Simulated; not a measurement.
# PrP, HSE06: a self-consistent calculation at fixed positions

Program: an electronic-structure code (development build), plane waves with its own PAW datasets. The cell is a known structure type with other elements put in, at an estimated volume. It was generated, and needn't be a real material.

## Input

Lengths are in Å, energies in eV and positions fractional. Keys for the starting density, mixing and convergence are left out.

```yaml
crystal:
  lattice:
    - [0.0, 2.926989, 2.926989]
    - [2.926989, 0.0, 2.926989]
    - [2.926989, 2.926989, 0.0]
  atoms:
    - { symbol: Pr, position: [0.0, 0.0, 0.0] }
    - { symbol: P, position: [0.5, 0.5, 0.5] }
kpoints:
  mp_grid: { grid: [3, 3, 3], shift: [0, 0, 0] }
magnetization:
  spin_polarized: false
scf:
  occupations: { method: methfessel_paxton, width: 0.0518 }
hamiltonian:
  pseudopotentials: { kind: paw }
  xc: hse06
basis:
  ecutwfc: 420
```

## Result

The hybrid ran on the mesh above. Its free energy and density were then corrected to a 5×5×5 mesh, by adding the change that a PBE run showed between the two meshes.

- Free energy: -7695.5932 eV per cell, -3847.7966 eV per atom (its zero depends on the PAW datasets)
- Valence electrons: 18
- k-points at the start of the run: 4
- Spin: not polarised

Electrons near each atom are the smooth valence density's integral over a sphere (radii in Å: Pr 1.40, P 1.39). The spheres may overlap, only waves up to 11 Å⁻¹ are summed, and the values aren't ionic charges.

| Atom | Electrons |
|---|---|
| Pr 1 | 10.34 |
| P 2 | 4.68 |

Long-wave Fourier components of the smooth valence density, as its integral over the cell times exp(-iG·r), in electrons:

| h k l | d, Å | Re | Im |
|---|---|---|---|
| 0 1 0 | 3.380 | 4.11 | 0.00 |
| 1 0 0 | 3.380 | 4.11 | 0.00 |
| 1 1 1 | 3.380 | 4.11 | 0.00 |
| 0 0 1 | 3.380 | 4.11 | 0.00 |
| 0 1 1 | 2.927 | 7.13 | 0.00 |
| 1 0 1 | 2.927 | 7.13 | 0.00 |
| 1 1 0 | 2.927 | 7.13 | 0.00 |
| 0 1 -1 | 2.070 | 3.06 | 0.00 |
| 1 0 -1 | 2.070 | 3.06 | 0.00 |
| 1 1 2 | 2.070 | 3.06 | 0.00 |
| 1 2 1 | 2.070 | 3.06 | 0.00 |
| 1 -1 0 | 2.070 | 3.06 | 0.00 |
| 2 1 1 | 2.070 | 3.06 | 0.00 |
| 0 2 1 | 1.765 | 1.60 | 0.00 |

A later search on this cell and these settings reached a state 144 meV per atom lower, so the state above isn't the ground state.
